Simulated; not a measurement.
# ZnAl2Se4, PBE: a self-consistent calculation at fixed positions

Program: an electronic-structure code (development build), plane waves with its own PAW datasets. The cell matches entry 1537366 of the Crystallography Open Database, at 0.973 times its volume per atom.

## Input

Lengths are in Å, energies in eV and positions fractional. Keys for the starting density, mixing and convergence are left out.

```yaml
crystal:
  lattice:
    - [0.0, 5.453474, 0.0]
    - [5.453474, 0.0, 0.0]
    - [2.726737, 2.726737, -5.400951]
  atoms:
    - { symbol: Zn, position: [0.0, 0.0, 0.0] }
    - { symbol: Al, position: [0.75, 0.25, 0.5] }
    - { symbol: Se, position: [0.38, 0.39, 0.74] }
    - { symbol: Se, position: [0.61, 0.12, 0.26] }
    - { symbol: Se, position: [0.88, 0.87, 0.74] }
    - { symbol: Se, position: [0.13, 0.62, 0.26] }
    - { symbol: Al, position: [0.5, 0.5, 0.0] }
kpoints:
  mp_grid: { grid: [4, 4, 4], shift: [0.0, 0.0, 0.5] }
magnetization:
  spin_polarized: false
scf:
  occupations: { method: fermi_dirac }
  lower_state_search: "off"
hamiltonian:
  pseudopotentials: { kind: paw }
  xc: pbe
basis:
  ecutwfc: 420
```

## Result

- Free energy: -26275.9259 eV per cell, -3753.7037 eV per atom (its zero depends on the PAW datasets)
- Energy extrapolated to zero smearing: -26275.9259 eV per cell
- Valence electrons: 82
- k-points at the start of the run: 12
- Spin: not polarised

Electrons near each atom are the smooth valence density's integral over a sphere (radii in Å: Zn 1.40, Al 1.40, Se 1.40). The spheres may overlap, only waves up to 11 Å⁻¹ are summed, and the values aren't ionic charges.

| Atom | Electrons |
|---|---|
| Zn 1 | 11.43 |
| Al 2 | 2.41 |
| Se 3 | 15.24 |
| Se 4 | 15.24 |
| Se 5 | 15.24 |
| Se 6 | 15.24 |
| Al 7 | 2.42 |

Long-wave Fourier components of the smooth valence density, as its integral over the cell times exp(-iG·r), in electrons:

| h k l | d, Å | Re | Im |
|---|---|---|---|
| 0 0 1 | 5.401 | 6.95 | 0.00 |
| 0 1 0 | 4.868 | 7.51 | -0.23 |
| 0 1 1 | 4.868 | 7.51 | 0.23 |
| 1 0 0 | 4.868 | 7.51 | 0.23 |
| 1 0 1 | 4.868 | 7.51 | -0.23 |
| 1 1 1 | 3.856 | 9.31 | 0.00 |
| 1 -1 0 | 3.856 | 9.31 | 0.00 |
| 1 1 0 | 3.138 | 9.76 | 44.8 |
| 1 1 2 | 3.138 | 9.76 | -44.8 |
| 1 -1 1 | 3.138 | 9.76 | 44.8 |
| 1 -1 -1 | 3.138 | 9.76 | -44.8 |
| 0 1 2 | 3.005 | 9.04 | -1.20 |
| 0 1 -1 | 3.005 | 9.04 | 1.20 |
| 1 0 2 | 3.005 | 9.04 | 1.20 |

This state isn't known to be the ground state.
